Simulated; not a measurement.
# Ga4Ba, a composed functional: a self-consistent calculation at fixed positions

Program: an electronic-structure code (development build), plane waves with its own PAW datasets. The cell is strained, with displaced atoms. It was generated, and needn't be a real material.

## Input

Lengths are in Å, energies in eV and positions fractional. Keys for the starting density, mixing and convergence are left out.

```yaml
crystal:
  lattice:
    - [0.040179, 4.613594, 0.024327]
    - [4.606586, 0.040179, 0.016146]
    - [2.304244, 2.298051, -5.45051]
  atoms:
    - { symbol: Ga, position: [0.783116, 0.21974, 0.471233] }
    - { symbol: Ga, position: [0.268806, 0.794584, 0.464022] }
    - { symbol: Ga, position: [0.415888, 0.407013, 0.257376] }
    - { symbol: Ga, position: [0.634227, 0.609704, 0.74395] }
    - { symbol: Ba, position: [0.022098, 0.10327, 0.957809] }
kpoints:
  mp_grid: { grid: [3, 3, 2], shift: [0, 0, 0] }
magnetization:
  spin_polarized: false
scf:
  occupations: { method: fermi_dirac }
hamiltonian:
  pseudopotentials: { kind: paw }
  xc: { exchange: pbesol, correlation: pbesol, exx: { coeff: 0.235 } }
basis:
  ecutwfc: 420
```

## Result

The hybrid ran on the mesh above. Its free energy and density were then corrected to a 4×4×4 mesh, by adding the change that a PBEsol run showed between the two meshes.

- Free energy: -20908.2614 eV per cell, -4181.6523 eV per atom (its zero depends on the PAW datasets)
- Valence electrons: 62
- k-points at the start of the run: 10
- Spin: not polarised

Electrons near each atom are the smooth valence density's integral over a sphere (radii in Å: Ga 1.40, Ba 1.40). The spheres may overlap, only waves up to 11 Å⁻¹ are summed, and the values aren't ionic charges.

| Atom | Electrons |
|---|---|
| Ga 1 | 11.96 |
| Ga 2 | 11.97 |
| Ga 3 | 12.07 |
| Ga 4 | 11.93 |
| Ba 5 | 7.40 |

Long-wave Fourier components of the smooth valence density, as the integral over the cell of the density times exp(-iG·r), in electrons:

| h k l | d, Å | Re | Im |
|---|---|---|---|
| 0 0 1 | 5.470 | -16.7 | -2.78 |
| 1 0 0 | 4.266 | -9.83 | 1.66 |
| 0 1 0 | 4.256 | -7.79 | -2.71 |
| 0 1 1 | 4.235 | -11.2 | -2.12 |
| 1 0 1 | 4.235 | -8.53 | 2.72 |
| 1 1 1 | 3.288 | 2.43 | -5.76 |
| 1 -1 0 | 3.231 | 4.01 | 2.01 |
| 1 0 -1 | 2.876 | 14.2 | -2.90 |
| 0 1 -1 | 2.869 | 8.67 | -1.90 |
| 0 1 2 | 2.850 | 21.2 | -0.09 |
| 1 0 2 | 2.846 | 18.7 | -0.87 |
| 1 1 0 | 2.834 | 23.3 | -6.59 |
| 1 1 2 | 2.803 | 14.2 | 3.91 |
| 1 -1 -1 | 2.785 | 17.2 | -4.48 |

This state isn't known to be the ground state.
